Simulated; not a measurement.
# Rh4Nd2, PBE: a self-consistent calculation at fixed positions

Program: an electronic-structure code (development build), plane waves with its own PAW datasets. The cell is a known structure type with other elements put in, then strained and with its atoms displaced. It was generated, and needn't be a real material.

## Input

Lengths are in Å, energies in eV and positions fractional. Keys for the starting density, mixing and convergence are left out.

```yaml
crystal:
  lattice:
    - [-0.029464, 3.821121, 3.812244]
    - [3.772901, -0.005084, 3.787864]
    - [3.78737, 3.81121, -0.019553]
  atoms:
    - { symbol: Rh, position: [0.612719, 0.634496, 0.604197] }
    - { symbol: Rh, position: [0.098046, 0.628927, 0.62143] }
    - { symbol: Rh, position: [0.644756, 0.629547, 0.099318] }
    - { symbol: Rh, position: [0.619414, 0.126608, 0.605989] }
    - { symbol: Nd, position: [0.025115, 0.003735, 0.981135] }
    - { symbol: Nd, position: [0.234309, 0.260481, 0.256208] }
kpoints:
  mp_grid: { grid: [4, 4, 4], shift: [0.5, 0.0, 0.5] }
magnetization:
  spin_polarized: false
scf:
  occupations: { method: fermi_dirac }
  lower_state_search: "off"
hamiltonian:
  pseudopotentials: { kind: paw }
  xc: pbe
basis:
  ecutwfc: 420
```

## Result

- Free energy: -40274.6041 eV per cell, -6712.4340 eV per atom (its zero depends on the PAW datasets)
- Energy extrapolated to zero smearing: -40274.0884 eV per cell
- Valence electrons: 96
- k-points at the start of the run: 32
- Spin: not polarised

Electrons near each atom are the smooth valence density's integral over a sphere (radii in Å: Rh 1.40, Nd 1.40). The spheres may overlap, only waves up to 11 Å⁻¹ are summed, and the values aren't ionic charges.

| Atom | Electrons |
|---|---|
| Rh 1 | 16.33 |
| Rh 2 | 16.36 |
| Rh 3 | 16.34 |
| Rh 4 | 16.33 |
| Nd 5 | 11.65 |
| Nd 6 | 11.64 |

Long-wave Fourier components of the smooth valence density, as the integral over the cell of the density times exp(-iG·r), in electrons:

| h k l | d, Å | Re | Im |
|---|---|---|---|
| 1 0 0 | 4.421 | -7.21 | 10.0 |
| 0 0 1 | 4.406 | -11.2 | 9.76 |
| 0 1 0 | 4.384 | -9.33 | 10.5 |
| 1 1 1 | 4.376 | -7.88 | -11.8 |
| 1 0 1 | 3.819 | 1.70 | -0.66 |
| 1 1 0 | 3.810 | -3.99 | -1.81 |
| 0 1 1 | 3.795 | -2.17 | 1.54 |
| 1 0 -1 | 2.704 | 11.4 | -0.77 |
| 2 1 1 | 2.699 | 11.6 | -5.51 |
| 1 -1 0 | 2.697 | 11.1 | -1.75 |
| 0 1 -1 | 2.695 | 11.1 | -0.14 |
| 1 1 2 | 2.686 | 11.0 | 0.08 |
| 1 2 1 | 2.673 | 11.0 | -1.86 |
| 2 0 1 | 2.307 | 9.14 | 19.5 |

This state isn't known to be the ground state. Spin polarisation was switched off, and a magnetic state may lie much lower.
